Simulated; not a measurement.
# Sr2Cu2S4, r2SCAN: a self-consistent calculation at fixed positions

Program: an electronic-structure code (development build), plane waves with its own PAW datasets. The cell is a known structure type with other elements put in, at an estimated volume. It was generated, and needn't be a real material.

## Input

Lengths are in Å, energies in eV and positions fractional. Keys for the starting density, mixing and convergence are left out.

```yaml
crystal:
  lattice:
    - [3.99602688, 0.0, 0.0]
    - [1.99801394, -9.14994913, 0.0]
    - [0.0, 0.0, -4.39506931]
  atoms:
    - { symbol: Sr, position: [0.3314, 0.3372, 0.75] }
    - { symbol: Sr, position: [0.6686, 0.6628, 0.25] }
    - { symbol: Cu, position: [0.061, 0.878, 0.75], spin: 1.0 }
    - { symbol: Cu, position: [0.939, 0.122, 0.25], spin: 1.0 }
    - { symbol: S, position: [0.945, 0.11, 0.75] }
    - { symbol: S, position: [0.055, 0.89, 0.25] }
    - { symbol: S, position: [0.178, 0.644, 0.75] }
    - { symbol: S, position: [0.822, 0.356, 0.25] }
kpoints:
  mp_grid: { grid: [5, 2, 4], shift: [0.0, 0.5, 0.0] }
magnetization:
  spin_polarized: true
scf:
  occupations: { method: gaussian, width: 0.1364 }
hamiltonian:
  pseudopotentials: { kind: paw }
  xc: r2scan
basis:
  ecutwfc: 500
```

## Result

- Free energy: -24005.2753 eV per cell, -3000.6594 eV per atom (its zero depends on the PAW datasets)
- Energy extrapolated to zero smearing: -24005.2677 eV per cell
- Valence electrons: 82
- k-points at the start of the run: 15
- Spin: collinear, with every site's spin moment under 0.01 μB

Electrons near each atom are the smooth valence density's integral over a sphere (radii in Å: Sr 1.40, Cu 1.40, S 1.32). The spheres may overlap, only waves up to 11 Å⁻¹ are summed, and the values aren't ionic charges.

| Atom | Electrons |
|---|---|
| Sr 1 | 8.10 |
| Sr 2 | 8.10 |
| Cu 3 | 19.23 |
| Cu 4 | 19.23 |
| S 5 | 5.68 |
| S 6 | 5.68 |
| S 7 | 5.55 |
| S 8 | 5.55 |

Long-wave Fourier components of the smooth valence density, as its integral over the cell times exp(-iG·r), in electrons:

| h k l | d, Å | Re | Im |
|---|---|---|---|
| 0 1 0 | 9.150 | 18.8 | 0.00 |
| 0 2 0 | 4.575 | -5.31 | 0.00 |
| 0 1 1 | 3.962 | -13.0 | 0.00 |
| 0 1 -1 | 3.962 | 13.0 | 0.00 |
| 1 1 0 | 3.904 | 34.1 | 0.00 |
| 1 0 0 | 3.904 | 34.1 | 0.00 |
| 1 2 0 | 3.343 | 19.7 | 0.00 |
| 1 -1 0 | 3.343 | 19.7 | 0.00 |
| 0 2 1 | 3.170 | -26.9 | 0.00 |
| 0 2 -1 | 3.170 | 26.9 | 0.00 |
| 0 3 0 | 3.050 | -7.56 | 0.00 |
| 1 0 1 | 2.919 | 21.5 | 0.00 |
| 1 0 -1 | 2.919 | -21.5 | 0.00 |
| 1 1 1 | 2.919 | -21.5 | 0.00 |

This state isn't known to be the ground state.
